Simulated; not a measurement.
# Ti2O2Cl2, a composed functional: a self-consistent calculation at fixed positions

Program: an electronic-structure code (development build), plane waves with its own PAW datasets. The cell is a known structure type with other elements put in, at an estimated volume. It was generated, and needn't be a real material.

## Input

Lengths are in Å, energies in eV and positions fractional. Keys for the starting density, mixing and convergence are left out.

```yaml
crystal:
  lattice:
    - [3.647621, 0.0, 0.0]
    - [0.0, 3.265949, 0.0]
    - [0.0, 0.0, 8.140716]
  atoms:
    - { symbol: Ti, position: [0.25, 0.25, 0.104], spin: 1.0 }
    - { symbol: Ti, position: [0.75, 0.75, 0.896], spin: 1.0 }
    - { symbol: O, position: [0.25, 0.75, 0.963] }
    - { symbol: O, position: [0.75, 0.25, 0.037] }
    - { symbol: Cl, position: [0.25, 0.75, 0.328] }
    - { symbol: Cl, position: [0.75, 0.25, 0.672] }
kpoints:
  mp_grid: { grid: [5, 6, 3], shift: [0, 0, 0] }
magnetization:
  spin_polarized: true
scf:
  occupations: { method: gaussian, width: 0.056 }
hamiltonian:
  pseudopotentials: { kind: paw }
  xc:
    exchange: hjs_pbesol
    correlation: pbesol
    exx: { coeff: 0.153, omega: 0.219 }
basis:
  ecutwfc: 420
```

## Result

- Free energy: -8218.2695 eV per cell, -1369.7116 eV per atom (its zero depends on the PAW datasets)
- Energy extrapolated to zero smearing: -8218.2691 eV per cell
- Valence electrons: 50
- k-points at the start of the run: 24
- Spin: collinear
- Total spin moment of the cell: about 2.0 μB

Electrons near each atom are the smooth valence density's integral over a sphere (radii in Å: Ti 1.40, O 0.95, Cl 1.28). The spheres may overlap, only waves up to 11 Å⁻¹ are summed, and the values aren't ionic charges. The spin moments are the program's own, from other spheres that don't overlap.

| Atom | Electrons | Spin moment, μB |
|---|---|---|
| Ti 1 | 11.82 | 0.64 |
| Ti 2 | 11.82 | 0.64 |
| O 3 | 5.91 | 0.01 |
| O 4 | 5.91 | 0.01 |
| Cl 5 | 6.25 | 0.01 |
| Cl 6 | 6.25 | 0.01 |

Long-wave Fourier components of the smooth valence density, as its integral over the cell times exp(-iG·r), in electrons:

| h k l | d, Å | Re | Im |
|---|---|---|---|
| 0 0 1 | 8.141 | 22.5 | 0.00 |
| 0 0 2 | 4.070 | 8.39 | 0.00 |
| 1 0 1 | 3.329 | -14.4 | 0.00 |
| 1 0 -1 | 3.329 | 14.4 | 0.00 |
| 0 1 1 | 3.031 | -4.56 | 0.00 |
| 0 1 -1 | 3.031 | 4.56 | 0.00 |
| 1 0 2 | 2.716 | -4.31 | 0.00 |
| 1 0 -2 | 2.716 | 4.31 | 0.00 |
| 0 0 3 | 2.714 | 7.48 | 0.00 |
| 0 1 2 | 2.547 | -20.0 | 0.00 |
| 0 1 -2 | 2.547 | 20.0 | 0.00 |
| 1 1 0 | 2.433 | 0.32 | 0.00 |
| 1 -1 0 | 2.433 | -0.32 | 0.00 |
| 1 1 1 | 2.331 | -4.06 | 0.00 |

This state isn't known to be the ground state.
